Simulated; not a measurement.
# Tm4C2S10, PBE: a self-consistent calculation at fixed positions

Program: an electronic-structure code (development build), plane waves with its own PAW datasets. The cell is a known structure type with other elements put in, then strained and with its atoms displaced. It was generated, and needn't be a real material.

## Input

Lengths are in Å, energies in eV and positions fractional. Keys for the starting density, mixing and convergence are left out.

```yaml
crystal:
  lattice:
    - [7.117349, 0.112223, -0.028213]
    - [0.163843, 10.706978, 0.139176]
    - [-0.013943, 0.047112, 3.612577]
  atoms:
    - { symbol: Tm, position: [0.452746, 0.171797, 0.489448] }
    - { symbol: Tm, position: [0.537716, 0.824243, 0.504658] }
    - { symbol: Tm, position: [0.95374, 0.325459, 0.513981] }
    - { symbol: Tm, position: [0.043879, 0.674333, 0.49466] }
    - { symbol: C, position: [0.000559, 0.000875, 0.00583] }
    - { symbol: C, position: [0.499784, 0.499156, 0.97903] }
    - { symbol: S, position: [0.830545, 0.092015, 0.503089] }
    - { symbol: S, position: [0.183156, 0.915178, 0.505196] }
    - { symbol: S, position: [0.327011, 0.411129, 0.498515] }
    - { symbol: S, position: [0.672064, 0.592482, 0.499478] }
    - { symbol: S, position: [0.170514, 0.19759, 0.99453] }
    - { symbol: S, position: [0.832414, 0.803545, 0.99906] }
    - { symbol: S, position: [0.667693, 0.301798, 0.993201] }
    - { symbol: S, position: [0.324207, 0.689702, 0.014726] }
    - { symbol: S, position: [0.496093, 0.005453, 0.004252] }
    - { symbol: S, position: [0.999159, 0.500949, 0.99998] }
kpoints:
  mp_grid: { grid: [3, 2, 5], shift: [0.0, 0.0, 0.0] }
magnetization:
  spin_polarized: false
scf:
  occupations: { method: fermi_dirac }
  lower_state_search: "off"
hamiltonian:
  pseudopotentials: { kind: paw }
  xc: pbe
basis:
  ecutwfc: 420
```

## Result

- Free energy: -61172.8057 eV per cell, -3823.3004 eV per atom (its zero depends on the PAW datasets)
- Energy extrapolated to zero smearing: -61172.0837 eV per cell
- Valence electrons: 160
- k-points at the start of the run: 16
- Spin: not polarised

Electrons near each atom are the smooth valence density's integral over a sphere (radii in Å: Tm 1.40, C 1.06, S 1.32). The spheres may overlap, only waves up to 11 Å⁻¹ are summed, and the values aren't ionic charges.

| Atom | Electrons |
|---|---|
| Tm 1 | 21.09 |
| Tm 2 | 21.03 |
| Tm 3 | 21.04 |
| Tm 4 | 21.05 |
| C 5 | 3.09 |
| C 6 | 3.10 |
| S 7 | 5.14 |
| S 8 | 5.14 |
| S 9 | 5.13 |
| S 10 | 5.15 |
| S 11 | 5.34 |
| S 12 | 5.31 |
| S 13 | 5.29 |
| S 14 | 5.31 |
| S 15 | 5.44 |
| S 16 | 5.41 |

Long-wave Fourier components of the smooth valence density, as its integral over the cell times exp(-iG·r), in electrons:

| h k l | d, Å | Re | Im |
|---|---|---|---|
| 0 1 0 | 10.700 | 0.04 | -0.19 |
| 1 0 0 | 7.115 | -0.23 | -1.42 |
| 1 1 0 | 6.012 | -27.9 | -1.14 |
| 1 -1 0 | 5.841 | -28.8 | -0.61 |
| 0 2 0 | 5.350 | -36.7 | -1.59 |
| 1 2 0 | 4.342 | -13.0 | -0.28 |
| 1 -2 0 | 4.213 | 12.2 | -0.60 |
| 0 0 1 | 3.612 | -57.1 | 0.55 |
| 0 3 0 | 3.567 | 0.41 | -1.03 |
| 2 0 0 | 3.557 | 55.6 | 2.60 |
| 0 1 1 | 3.449 | 0.59 | -1.34 |
| 2 1 0 | 3.408 | 26.9 | 1.96 |
| 0 1 -1 | 3.395 | -1.14 | 0.54 |
| 2 -1 0 | 3.345 | -26.2 | 0.20 |

This state isn't known to be the ground state.
